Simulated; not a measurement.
# Ba3Er4O9, PBE: a self-consistent calculation at fixed positions

Program: an electronic-structure code (development build), plane waves with its own PAW datasets. The cell is strained, with displaced atoms. It was generated, and needn't be a real material.

## Input

Lengths are in Å, energies in eV and positions fractional. Keys for the starting density, mixing and convergence are left out.

```yaml
crystal:
  lattice:
    - [2.947689, 5.036194, -0.115688]
    - [-3.010459, 5.072434, -0.078142]
    - [-0.030646, -3.523243, 8.629891]
  atoms:
    - { symbol: Ba, position: [0.018946, 0.973702, 0.994712] }
    - { symbol: Ba, position: [0.164679, 0.19043, 0.489988] }
    - { symbol: Ba, position: [0.576955, 0.605237, 0.738972] }
    - { symbol: Er, position: [0.422785, 0.423427, 0.304305] }
    - { symbol: Er, position: [0.890027, 0.874453, 0.598262] }
    - { symbol: Er, position: [0.729076, 0.761262, 0.236274] }
    - { symbol: Er, position: [0.279452, 0.310421, 0.906802] }
    - { symbol: O, position: [0.158674, 0.014423, 0.750491] }
    - { symbol: O, position: [0.567543, 0.135017, 0.761804] }
    - { symbol: O, position: [0.01607, 0.614721, 0.757794] }
    - { symbol: O, position: [0.127027, 0.548869, 0.418733] }
    - { symbol: O, position: [0.754249, 0.110436, 0.417174] }
    - { symbol: O, position: [0.568682, 0.729464, 0.413827] }
    - { symbol: O, position: [0.040526, 0.458878, 0.093427] }
    - { symbol: O, position: [0.628268, 0.015058, 0.091984] }
    - { symbol: O, position: [0.446337, 0.605929, 0.084668] }
kpoints:
  mp_grid: { grid: [4, 4, 2], shift: [0.5, 0.5, 0.0] }
magnetization:
  spin_polarized: false
scf:
  occupations: { method: fermi_dirac }
  lower_state_search: "off"
hamiltonian:
  pseudopotentials: { kind: paw }
  xc: pbe
basis:
  ecutwfc: 420
```

## Result

- Free energy: -71320.8124 eV per cell, -4457.5508 eV per atom (its zero depends on the PAW datasets)
- Energy extrapolated to zero smearing: -71319.7071 eV per cell
- Valence electrons: 172
- k-points at the start of the run: 16
- Spin: not polarised

Electrons near each atom are the smooth valence density's integral over a sphere (radii in Å: Ba 1.40, Er 1.40, O 0.95). The spheres may overlap, only waves up to 11 Å⁻¹ are summed, and the values aren't ionic charges.

| Atom | Electrons |
|---|---|
| Ba 1 | 7.50 |
| Ba 2 | 7.53 |
| Ba 3 | 7.42 |
| Er 4 | 20.30 |
| Er 5 | 20.39 |
| Er 6 | 20.36 |
| Er 7 | 20.27 |
| O 8 | 5.77 |
| O 9 | 5.63 |
| O 10 | 5.71 |
| O 11 | 5.77 |
| O 12 | 5.73 |
| O 13 | 5.68 |
| O 14 | 5.62 |
| O 15 | 5.63 |
| O 16 | 5.65 |

Long-wave Fourier components of the smooth valence density, as its integral over the cell times exp(-iG·r), in electrons:

| h k l | d, Å | Re | Im |
|---|---|---|---|
| 0 0 1 | 8.560 | -4.85 | -8.99 |
| 0 1 0 | 5.051 | -6.08 | 8.97 |
| 1 1 -1 | 4.992 | -13.3 | -10.4 |
| 1 0 0 | 4.978 | -5.12 | 1.75 |
| 0 1 -1 | 4.801 | -19.6 | -36.2 |
| 1 0 -1 | 4.792 | -23.5 | -42.1 |
| 1 1 0 | 4.642 | -23.4 | 41.9 |
| 0 0 2 | 4.280 | -13.4 | 8.54 |
| 1 1 -2 | 4.044 | 8.96 | 2.22 |
| 0 1 1 | 4.006 | 2.87 | 4.95 |
| 1 0 1 | 3.939 | 6.74 | 5.86 |
| 1 0 -2 | 3.675 | -7.91 | 5.27 |
| 0 1 -2 | 3.655 | -17.2 | 6.97 |
| 1 1 1 | 3.536 | -11.9 | -4.31 |

This state isn't known to be the ground state.
